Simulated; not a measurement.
# MnGeIr, PBE: a self-consistent calculation at fixed positions

Program: an electronic-structure code (development build), plane waves with its own PAW datasets. The cell is a known structure type with other elements put in, at an estimated volume. It was generated, and needn't be a real material.

## Input

Lengths are in Å, energies in eV and positions fractional. Keys for the starting density, mixing and convergence are left out.

```yaml
crystal:
  lattice:
    - [0.0, 2.898867, 2.898867]
    - [2.898867, 0.0, 2.898867]
    - [2.898867, 2.898867, 0.0]
  atoms:
    - { symbol: Mn, position: [0.0, 0.0, 0.0] }
    - { symbol: Ge, position: [0.25, 0.25, 0.25] }
    - { symbol: Ir, position: [0.5, 0.5, 0.5] }
kpoints:
  mp_grid: { grid: [5, 5, 5], shift: [0.0, 0.0, 0.0] }
magnetization:
  spin_polarized: false
scf:
  occupations: { method: fermi_dirac }
  lower_state_search: "off"
hamiltonian:
  pseudopotentials: { kind: paw }
  xc: pbe
basis:
  ecutwfc: 420
```

## Result

- Free energy: -20128.1915 eV per cell, -6709.3972 eV per atom (its zero depends on the PAW datasets)
- Energy extrapolated to zero smearing: -20128.0869 eV per cell
- Valence electrons: 46
- k-points at the start of the run: 10
- Spin: not polarised

Electrons near each atom are the smooth valence density's integral over a sphere (radii in Å: Mn 1.40, Ge 1.40, Ir 1.40). The spheres may overlap, only waves up to 11 Å⁻¹ are summed, and the values aren't ionic charges.

| Atom | Electrons |
|---|---|
| Mn 1 | 14.45 |
| Ge 2 | 13.50 |
| Ir 3 | 15.95 |

Long-wave Fourier components of the smooth valence density, as the integral over the cell of the density times exp(-iG·r), in electrons:

| h k l | d, Å | Re | Im |
|---|---|---|---|
| 0 0 1 | 3.347 | 0.09 | -10.2 |
| 0 1 0 | 3.347 | 0.09 | -10.2 |
| 1 0 0 | 3.347 | 0.09 | -10.2 |
| 1 1 1 | 3.347 | 0.09 | 10.2 |
| 0 1 1 | 2.899 | 10.2 | 0.00 |
| 1 0 1 | 2.899 | 10.2 | 0.00 |
| 1 1 0 | 2.899 | 10.2 | 0.00 |
| 0 1 -1 | 2.050 | 21.0 | 0.00 |
| 1 0 -1 | 2.050 | 21.0 | 0.00 |
| 1 1 2 | 2.050 | 21.0 | 0.00 |
| 1 2 1 | 2.050 | 21.0 | 0.00 |
| 1 -1 0 | 2.050 | 21.0 | 0.00 |
| 2 1 1 | 2.050 | 21.0 | 0.00 |
| 0 1 2 | 1.748 | 2.15 | 6.41 |

This state isn't known to be the ground state. Spin polarisation was switched off, and a magnetic state may lie much lower.
